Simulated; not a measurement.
# Sn4S4Ni6, PBE: a self-consistent calculation at fixed positions

Program: an electronic-structure code (development build), plane waves with its own PAW datasets. The cell is a slab in vacuum. It was generated, and needn't be a real material.

## Input

Lengths are in Å, energies in eV and positions fractional. Keys for the starting density, mixing and convergence are left out.

```yaml
crystal:
  lattice:
    - [5.347978, 0.0, 0.0]
    - [2.63853, 5.050285, 0.0]
    - [0.0, 0.0, 24.6033141]
  atoms:
    - { symbol: Sn, position: [0.541806, 0.557215, 0.34687138] }
    - { symbol: Sn, position: [0.824079, 0.875879, 0.52590918] }
    - { symbol: S, position: [0.461178, 0.51706, 0.4748521] }
    - { symbol: S, position: [0.770972, 0.822705, 0.65451809] }
    - { symbol: S, position: [0.904264, 0.920985, 0.39798608] }
    - { symbol: S, position: [0.190249, 0.247792, 0.57591442] }
    - { symbol: Sn, position: [0.19068, 0.213307, 0.43593335] }
    - { symbol: Sn, position: [0.487624, 0.547946, 0.61588258] }
    - { symbol: Ni, position: [0.061496, 0.534402, 0.34692656], spin: 2.0 }
    - { symbol: Ni, position: [0.321599, 0.883373, 0.52696183], spin: 2.0 }
    - { symbol: Ni, position: [0.542808, 0.036194, 0.34548191], spin: 2.0 }
    - { symbol: Ni, position: [0.851204, 0.369073, 0.52277721], spin: 2.0 }
    - { symbol: Ni, position: [0.685713, 0.712501, 0.43303917], spin: 2.0 }
    - { symbol: Ni, position: [0.980879, 0.044221, 0.61587852], spin: 2.0 }
kpoints:
  mp_grid: { grid: [4, 4, 1], shift: [0.5, 0.5, 0.0] }
magnetization:
  spin_polarized: true
scf:
  occupations: { method: cold, width: 0.1119 }
hamiltonian:
  pseudopotentials: { kind: paw }
  xc: pbe
efield:
  axis: 3
  dipole_correction: true
basis:
  ecutwfc: 420
```

## Result

- Free energy: -62744.1572 eV per cell, -4481.7255 eV per atom (its zero depends on the PAW datasets)
- Energy extrapolated to zero smearing: -62744.1634 eV per cell
- Valence electrons: 188
- k-points at the start of the run: 8
- Spin: collinear
- Total spin moment of the cell: about 0.8 μB

Electrons near each atom are the smooth valence density's integral over a sphere (radii in Å: Sn 1.40, S 1.32, Ni 1.38). The spheres may overlap, only waves up to 11 Å⁻¹ are summed, and the values aren't ionic charges. The spin moments are the program's own, from other spheres that don't overlap.

| Atom | Electrons | Spin moment, μB |
|---|---|---|
| Sn 1 | 12.18 | 0.00 |
| Sn 2 | 12.16 | 0.01 |
| S 3 | 5.45 | 0.00 |
| S 4 | 5.14 | 0.13 |
| S 5 | 5.45 | 0.01 |
| S 6 | 5.57 | 0.03 |
| Sn 7 | 12.13 | 0.00 |
| Sn 8 | 12.02 | 0.01 |
| Ni 9 | 17.42 | 0.04 |
| Ni 10 | 17.85 | 0.07 |
| Ni 11 | 17.48 | 0.05 |
| Ni 12 | 18.00 | 0.05 |
| Ni 13 | 17.92 | 0.04 |
| Ni 14 | 17.66 | 0.32 |

Long-wave Fourier components of the smooth valence density, as its integral over the cell times exp(-iG·r), in electrons:

| h k l | d, Å | Re | Im |
|---|---|---|---|
| 0 0 1 | 24.603 | -149 | -21.5 |
| 0 0 2 | 12.302 | 62.0 | 19.7 |
| 0 0 3 | 8.201 | 12.9 | 5.18 |
| 0 0 4 | 6.151 | -33.2 | -30.3 |
| 0 1 0 | 5.050 | 3.69 | 16.4 |
| 0 1 1 | 4.947 | -0.58 | 1.29 |
| 0 1 -1 | 4.947 | -9.73 | -26.8 |
| 0 0 5 | 4.921 | 5.38 | 32.6 |
| 1 0 0 | 4.740 | 0.60 | 16.5 |
| 1 1 0 | 4.713 | -11.2 | -25.6 |
| 0 1 2 | 4.672 | -0.31 | -13.6 |
| 0 1 -2 | 4.672 | 15.2 | 23.3 |
| 1 0 1 | 4.654 | -2.50 | 0.85 |
| 1 0 -1 | 4.654 | -3.99 | -27.4 |

This state isn't known to be the ground state.
